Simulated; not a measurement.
# Nb4Ni4Ge4, a composed functional: a self-consistent calculation at fixed positions

Program: an electronic-structure code (development build), plane waves with its own PAW datasets. The cell matches entry 2021102 of the Crystallography Open Database, at 0.989 times its volume per atom.

## Input

Lengths are in Å, energies in eV and positions fractional. Keys for the starting density, mixing and convergence are left out.

```yaml
crystal:
  lattice:
    - [6.27625, 0.0, 0.0]
    - [0.0, 3.747775, 0.0]
    - [0.0, 0.0, 7.177397]
  atoms:
    - { symbol: Nb, position: [0.01789, 0.25, 0.67656] }
    - { symbol: Nb, position: [0.48211, 0.75, 0.17656] }
    - { symbol: Nb, position: [0.51789, 0.25, 0.82344] }
    - { symbol: Nb, position: [0.98211, 0.75, 0.32344] }
    - { symbol: Ni, position: [0.15738, 0.25, 0.06922] }
    - { symbol: Ni, position: [0.34262, 0.75, 0.56922] }
    - { symbol: Ni, position: [0.65738, 0.25, 0.43078] }
    - { symbol: Ni, position: [0.84262, 0.75, 0.93078] }
    - { symbol: Ge, position: [0.27997, 0.25, 0.38311] }
    - { symbol: Ge, position: [0.22003, 0.75, 0.88311] }
    - { symbol: Ge, position: [0.77997, 0.25, 0.11689] }
    - { symbol: Ge, position: [0.72003, 0.75, 0.61689] }
kpoints:
  mp_grid: { grid: [3, 5, 3], shift: [0.5, 0.0, 0.0] }
magnetization:
  spin_polarized: false
scf:
  occupations: { method: fermi_dirac }
  lower_state_search: "off"
hamiltonian:
  pseudopotentials: { kind: paw }
  xc: { exchange: b88, correlation: pbe }
basis:
  ecutwfc: 420
```

## Result

- Free energy: -58886.7558 eV per cell, -4907.2296 eV per atom (its zero depends on the PAW datasets)
- Energy extrapolated to zero smearing: -58886.6361 eV per cell
- Valence electrons: 180
- k-points at the start of the run: 12
- Spin: not polarised

Electrons near each atom are the smooth valence density's integral over a sphere (radii in Å: Nb 1.40, Ni 1.38, Ge 1.40). The spheres may overlap, only waves up to 11 Å⁻¹ are summed, and the values aren't ionic charges.

| Atom | Electrons |
|---|---|
| Nb 1 | 11.35 |
| Nb 2 | 11.35 |
| Nb 3 | 11.35 |
| Nb 4 | 11.35 |
| Ni 5 | 18.05 |
| Ni 6 | 18.05 |
| Ni 7 | 18.05 |
| Ni 8 | 18.05 |
| Ge 9 | 13.61 |
| Ge 10 | 13.61 |
| Ge 11 | 13.61 |
| Ge 12 | 13.61 |

Long-wave Fourier components of the smooth valence density, as the integral over the cell of the density times exp(-iG·r), in electrons:

| h k l | d, Å | Re | Im |
|---|---|---|---|
| 1 0 1 | 4.725 | 21.0 | 0.00 |
| 1 0 -1 | 4.725 | 21.0 | 0.00 |
| 0 0 2 | 3.589 | 22.9 | 0.00 |
| 0 1 1 | 3.322 | -24.6 | 0.00 |
| 0 1 -1 | 3.322 | 24.6 | 0.00 |
| 2 0 0 | 3.138 | -31.4 | 0.00 |
| 1 0 2 | 3.115 | 0.71 | 0.00 |
| 1 0 -2 | 3.115 | -0.71 | 0.00 |
| 1 1 1 | 2.936 | -11.7 | 0.00 |
| 1 1 -1 | 2.936 | -11.7 | 0.00 |
| 1 -1 1 | 2.936 | 11.7 | 0.00 |
| 1 -1 -1 | 2.936 | 11.7 | 0.00 |
| 2 0 1 | 2.875 | -6.21 | 0.00 |
| 2 0 -1 | 2.875 | 6.21 | 0.00 |

This state isn't known to be the ground state. Spin polarisation was switched off, and a magnetic state may lie much lower.
